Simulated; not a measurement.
# KCl, revPBE: a self-consistent calculation at fixed positions

Program: an electronic-structure code (development build), plane waves with its own PAW datasets. The cell is a known structure type with other elements put in, then strained and with its atoms displaced. It was generated, and needn't be a real material.

## Input

Lengths are in Å, energies in eV and positions fractional. Keys for the starting density, mixing and convergence are left out.

```yaml
crystal:
  lattice:
    - [0.05753, 3.119696, 3.124713]
    - [3.242199, 0.016495, 3.165748]
    - [3.248175, 3.166708, 0.010518]
  atoms:
    - { symbol: K, position: [0.002239, 0.974562, 0.988185] }
    - { symbol: Cl, position: [0.531344, 0.494324, 0.51099] }
kpoints:
  mp_grid: { grid: [5, 5, 5], shift: [0.0, 0.0, 0.0] }
magnetization:
  spin_polarized: false
scf:
  occupations: { method: fermi_dirac }
  lower_state_search: "off"
hamiltonian:
  pseudopotentials: { kind: paw }
  xc: revpbe
basis:
  ecutwfc: 420
```

## Result

- Free energy: -2626.9429 eV per cell, -1313.4714 eV per atom (its zero depends on the PAW datasets)
- Energy extrapolated to zero smearing: -2626.9429 eV per cell
- Valence electrons: 16
- k-points at the start of the run: 63
- Spin: not polarised

Electrons near each atom are the smooth valence density's integral over a sphere (radii in Å: K 1.40, Cl 1.28). The spheres may overlap, only waves up to 11 Å⁻¹ are summed, and the values aren't ionic charges.

| Atom | Electrons |
|---|---|
| K 1 | 7.84 |
| Cl 2 | 6.26 |

Long-wave Fourier components of the smooth valence density, as its integral over the cell times exp(-iG·r), in electrons:

| h k l | d, Å | Re | Im |
|---|---|---|---|
| 1 1 1 | 3.684 | 1.33 | 2.35 |
| 0 0 1 | 3.669 | 1.35 | 0.76 |
| 0 1 0 | 3.660 | 1.28 | 0.78 |
| 1 0 0 | 3.597 | 1.46 | 0.80 |
| 0 1 1 | 3.216 | 9.19 | 1.11 |
| 1 1 0 | 3.139 | 8.99 | 0.14 |
| 1 0 1 | 3.134 | 8.94 | -0.70 |
| 1 1 2 | 2.267 | 5.42 | 0.46 |
| 1 2 1 | 2.265 | 5.36 | 0.96 |
| 0 1 -1 | 2.229 | 5.45 | 0.51 |
| 1 0 -1 | 2.228 | 5.45 | -0.56 |
| 1 -1 0 | 2.222 | 5.34 | -1.05 |
| 2 1 1 | 2.207 | 5.12 | -0.07 |
| 1 2 2 | 1.948 | 1.35 | 1.55 |

This state isn't known to be the ground state.
